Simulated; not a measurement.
# InNd3, PBE: a self-consistent calculation at fixed positions

Program: an electronic-structure code (development build), plane waves with its own PAW datasets. The cell matches entry 1538085 of the Crystallography Open Database, at 0.989 times its volume per atom.

## Input

Lengths are in Å, energies in eV and positions fractional. Keys for the starting density, mixing and convergence are left out.

```yaml
crystal:
  lattice:
    - [4.92144267, 0.0, 0.0]
    - [0.0, 4.92144267, 0.0]
    - [0.0, 0.0, 4.92144267]
  atoms:
    - { symbol: In, position: [0.0, 0.0, 0.0] }
    - { symbol: Nd, position: [0.0, 0.5, 0.5] }
    - { symbol: Nd, position: [0.5, 0.0, 0.5] }
    - { symbol: Nd, position: [0.5, 0.5, 0.0] }
kpoints:
  mp_grid: { grid: [4, 4, 4], shift: [0.5, 0.5, 0.5] }
magnetization:
  spin_polarized: true
scf:
  occupations: { method: fermi_dirac, width: 0.0753 }
hamiltonian:
  pseudopotentials: { kind: paw }
  xc: pbe
basis:
  ecutwfc: 420
```

## Result

- Free energy: -27591.9248 eV per cell, -6897.9812 eV per atom (its zero depends on the PAW datasets)
- Energy extrapolated to zero smearing: -27591.8451 eV per cell
- Valence electrons: 55
- k-points at the start of the run: 32 (the crystal's symmetry wasn't imposed)
- Spin: collinear
- Total spin moment of the cell: about 11.5 μB

Electrons near each atom are the smooth valence density's integral over a sphere (radii in Å: In 1.40, Nd 1.40). The spheres may overlap, only waves up to 11 Å⁻¹ are summed, and the values aren't ionic charges. The spin moments are the program's own, from other spheres that don't overlap.

| Atom | Electrons | Spin moment, μB |
|---|---|---|
| In 1 | 11.53 | -0.09 |
| Nd 2 | 11.64 | 3.63 |
| Nd 3 | 11.64 | 3.63 |
| Nd 4 | 11.64 | 3.63 |

Long-wave Fourier components of the smooth valence density, as its integral over the cell times exp(-iG·r), in electrons:

| h k l | d, Å | Re | Im |
|---|---|---|---|
| 0 0 1 | 4.921 | 0.24 | 0.00 |
| 0 1 0 | 4.921 | 0.24 | 0.00 |
| 1 0 0 | 4.921 | 0.24 | 0.00 |
| 0 1 1 | 3.480 | 0.85 | 0.00 |
| 0 1 -1 | 3.480 | 0.85 | 0.00 |
| 1 0 1 | 3.480 | 0.85 | 0.00 |
| 1 0 -1 | 3.480 | 0.85 | 0.00 |
| 1 1 0 | 3.480 | 0.85 | 0.00 |
| 1 -1 0 | 3.480 | 0.85 | 0.00 |
| 1 1 1 | 2.841 | 25.5 | 0.00 |
| 1 1 -1 | 2.841 | 25.5 | 0.00 |
| 1 -1 1 | 2.841 | 25.5 | 0.00 |
| 1 -1 -1 | 2.841 | 25.5 | 0.00 |
| 0 0 2 | 2.461 | 21.0 | 0.00 |

This state isn't known to be the ground state. An open f shell has many self-consistent states, and a run often ends in a higher one.
